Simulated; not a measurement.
# Cu2Si2SrSb4Y4, a composed functional: a self-consistent calculation at fixed positions

Program: an electronic-structure code (development build), plane waves with its own PAW datasets. The cell is a stack of two films. It was generated, and needn't be a real material.

## Input

Lengths are in Å, energies in eV and positions fractional. Keys for the starting density, mixing and convergence are left out.

```yaml
crystal:
  lattice:
    - [4.286263, 0.004501, 0.024837]
    - [-0.004501, -4.337089, 0.063855]
    - [0.10604, -0.272621, 18.158995]
  atoms:
    - { symbol: Cu, position: [0.253817, 0.714057, 0.227774] }
    - { symbol: Cu, position: [0.761287, 0.208467, 0.226861] }
    - { symbol: Si, position: [0.264432, 0.211188, 0.164139] }
    - { symbol: Si, position: [0.258753, 0.199339, 0.036297] }
    - { symbol: Sr, position: [0.768393, 0.717424, 0.095787] }
    - { symbol: Sb, position: [0.262282, 0.494812, 0.362359] }
    - { symbol: Sb, position: [0.758127, 0.990427, 0.542174] }
    - { symbol: Sb, position: [0.255909, 0.481482, 0.718601] }
    - { symbol: Sb, position: [0.748758, 0.978101, 0.893706] }
    - { symbol: "Y", position: [0.771285, 0.981781, 0.365401] }
    - { symbol: "Y", position: [0.268619, 0.480455, 0.544726] }
    - { symbol: "Y", position: [0.74822, 0.987921, 0.717348] }
    - { symbol: "Y", position: [0.270573, 0.487169, 0.896291] }
kpoints:
  mp_grid: { grid: [4, 4, 1], shift: [0.0, 0.0, 0.0] }
magnetization:
  spin_polarized: false
scf:
  occupations: { method: fermi_dirac }
  lower_state_search: "off"
hamiltonian:
  pseudopotentials: { kind: paw }
  xc: { exchange: r2scan, correlation: pbe }
basis:
  ecutwfc: 500
```

## Result

- Free energy: -59536.2971 eV per cell, -4579.7152 eV per atom (its zero depends on the PAW datasets)
- Energy extrapolated to zero smearing: -59536.2178 eV per cell
- Valence electrons: 160
- k-points at the start of the run: 10
- Spin: not polarised

Electrons near each atom are the smooth valence density's integral over a sphere (radii in Å: Cu 1.40, Si 1.40, Sr 1.40, Sb 1.40, Y 1.40). The spheres may overlap, only waves up to 11 Å⁻¹ are summed, and the values aren't ionic charges.

| Atom | Electrons |
|---|---|
| Cu 1 | 18.51 |
| Cu 2 | 18.49 |
| Si 3 | 3.53 |
| Si 4 | 3.24 |
| Sr 5 | 8.09 |
| Sb 6 | 13.33 |
| Sb 7 | 13.34 |
| Sb 8 | 13.34 |
| Sb 9 | 13.27 |
| Y 10 | 8.81 |
| Y 11 | 8.75 |
| Y 12 | 8.76 |
| Y 13 | 8.82 |

Long-wave Fourier components of the smooth valence density, as its integral over the cell times exp(-iG·r), in electrons:

| h k l | d, Å | Re | Im |
|---|---|---|---|
| 0 0 1 | 18.152 | -7.03 | -18.8 |
| 0 0 2 | 9.076 | -29.6 | 1.83 |
| 0 0 3 | 6.051 | -10.2 | 28.5 |
| 0 0 4 | 4.538 | 10.3 | 14.2 |
| 0 1 0 | 4.336 | 0.42 | 2.73 |
| 1 0 0 | 4.286 | -0.51 | 1.98 |
| 0 1 1 | 4.246 | 4.34 | 5.16 |
| 0 1 -1 | 4.189 | 0.29 | 0.41 |
| 1 0 1 | 4.182 | -1.68 | 2.34 |
| 1 0 -1 | 4.160 | 1.63 | 6.78 |
| 0 1 2 | 3.958 | 9.68 | 1.58 |
| 1 0 2 | 3.893 | 3.12 | 9.40 |
| 0 1 -2 | 3.868 | 7.22 | 2.14 |
| 1 0 -2 | 3.858 | -4.01 | 11.8 |

This state isn't known to be the ground state.
